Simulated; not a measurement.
# S6Mg2Os, PBE: a self-consistent calculation at fixed positions

Program: an electronic-structure code (development build), plane waves with its own PAW datasets. The cell is disordered. It was generated, and needn't be a real material.

## Input

Lengths are in Å, energies in eV and positions fractional. Keys for the starting density, mixing and convergence are left out.

```yaml
crystal:
  lattice:
    - [3.798489, -0.162104, -0.433513]
    - [0.02093, 4.656846, 0.312609]
    - [0.275127, -0.089615, 5.003985]
  atoms:
    - { symbol: S, position: [0.96007, 0.130686, 0.788999] }
    - { symbol: S, position: [0.128148, 0.350939, 0.465702] }
    - { symbol: S, position: [0.485311, 0.297062, 0.770166] }
    - { symbol: S, position: [0.261131, 0.206376, 0.119141] }
    - { symbol: S, position: [0.672966, 0.438994, 0.269048] }
    - { symbol: S, position: [0.127451, 0.811236, 0.270746] }
    - { symbol: Mg, position: [0.614632, 0.858745, 0.046942] }
    - { symbol: Mg, position: [0.583001, 0.768907, 0.562113] }
    - { symbol: Os, position: [0.087574, 0.616045, 0.848849] }
kpoints:
  mp_grid: { grid: [5, 4, 4], shift: [0.0, 0.5, 0.0] }
magnetization:
  spin_polarized: false
scf:
  occupations: { method: fermi_dirac }
  lower_state_search: "off"
hamiltonian:
  pseudopotentials: { kind: paw }
  xc: pbe
basis:
  ecutwfc: 420
```

## Result

- Free energy: -20621.2042 eV per cell, -2291.2449 eV per atom (its zero depends on the PAW datasets)
- Energy extrapolated to zero smearing: -20621.1529 eV per cell
- Valence electrons: 72
- k-points at the start of the run: 40
- Spin: not polarised

Electrons near each atom are the smooth valence density's integral over a sphere (radii in Å: S 1.32, Mg 1.40, Os 1.40). The spheres may overlap, only waves up to 11 Å⁻¹ are summed, and the values aren't ionic charges.

| Atom | Electrons |
|---|---|
| S 1 | 7.05 |
| S 2 | 7.11 |
| S 3 | 7.02 |
| S 4 | 7.34 |
| S 5 | 6.48 |
| S 6 | 6.39 |
| Mg 7 | 10.89 |
| Mg 8 | 10.32 |
| Os 9 | 15.95 |

Long-wave Fourier components of the smooth valence density, as its integral over the cell times exp(-iG·r), in electrons:

| h k l | d, Å | Re | Im |
|---|---|---|---|
| 0 0 1 | 4.998 | 7.29 | 7.27 |
| 0 1 0 | 4.657 | -5.11 | 11.2 |
| 1 0 0 | 3.817 | -0.33 | -1.72 |
| 0 1 1 | 3.490 | -0.03 | -2.81 |
| 0 1 -1 | 3.331 | 4.80 | 6.25 |
| 1 0 -1 | 3.119 | 1.67 | -6.33 |
| 1 -1 0 | 3.016 | -1.58 | 8.57 |
| 1 0 1 | 2.955 | 5.17 | 3.03 |
| 1 1 0 | 2.892 | -11.6 | 1.15 |
| 1 -1 -1 | 2.672 | -2.18 | 2.68 |
| 1 1 -1 | 2.518 | 2.45 | 8.97 |
| 1 -1 1 | 2.501 | -7.82 | -5.82 |
| 0 0 2 | 2.499 | 2.56 | -0.07 |
| 1 1 1 | 2.489 | -9.09 | 6.92 |

This state isn't known to be the ground state.
